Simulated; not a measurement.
# GeMg2, r2SCAN: a self-consistent calculation at fixed positions

Program: an electronic-structure code (development build), plane waves with its own PAW datasets. The cell is strained, with displaced atoms. It was generated, and needn't be a real material.

## Input

Lengths are in Å, energies in eV and positions fractional. Keys for the starting density, mixing and convergence are left out.

```yaml
crystal:
  lattice:
    - [0.066941, 3.016156, 3.157198]
    - [3.021624, -0.004455, 3.228594]
    - [3.030952, 3.096879, -0.013783]
  atoms:
    - { symbol: Ge, position: [0.002239, 0.990716, 0.982439] }
    - { symbol: Mg, position: [0.262143, 0.288715, 0.20883] }
    - { symbol: Mg, position: [0.737792, 0.768628, 0.747686] }
kpoints:
  mp_grid: { grid: [5, 5, 5], shift: [0.0, 0.0, 0.5] }
magnetization:
  spin_polarized: false
scf:
  occupations: { method: fermi_dirac, width: 0.0334 }
  lower_state_search: "off"
hamiltonian:
  pseudopotentials: { kind: paw }
  xc: r2scan
basis:
  ecutwfc: 500
```

## Result

- Free energy: -8156.4439 eV per cell, -2718.8146 eV per atom (its zero depends on the PAW datasets)
- Energy extrapolated to zero smearing: -8156.4439 eV per cell
- Valence electrons: 34
- k-points at the start of the run: 63
- Spin: not polarised

Electrons near each atom are the smooth valence density's integral over a sphere (radii in Å: Ge 1.40, Mg 1.40). The spheres may overlap, only waves up to 11 Å⁻¹ are summed, and the values aren't ionic charges.

| Atom | Electrons |
|---|---|
| Ge 1 | 13.34 |
| Mg 2 | 9.08 |
| Mg 3 | 9.08 |

Long-wave Fourier components of the smooth valence density, as the integral over the cell of the density times exp(-iG·r), in electrons:

| h k l | d, Å | Re | Im |
|---|---|---|---|
| 0 0 1 | 3.596 | 12.6 | 1.44 |
| 0 1 0 | 3.578 | 9.84 | 0.82 |
| 1 1 1 | 3.578 | 10.9 | 1.66 |
| 1 0 0 | 3.473 | 9.45 | -0.15 |
| 1 1 0 | 3.198 | -4.01 | 3.05 |
| 1 0 1 | 3.057 | -4.29 | -1.00 |
| 0 1 1 | 2.992 | -4.50 | 2.26 |
| 0 1 -1 | 2.241 | 19.4 | -4.17 |
| 1 2 1 | 2.206 | 19.5 | -1.05 |
| 2 1 1 | 2.180 | 19.7 | 0.55 |
| 1 1 2 | 2.166 | 19.4 | 3.14 |
| 1 0 -1 | 2.164 | 19.3 | -2.57 |
| 1 -1 0 | 2.111 | 19.2 | 1.59 |
| 1 2 0 | 1.929 | 9.02 | -0.06 |

This state isn't known to be the ground state.
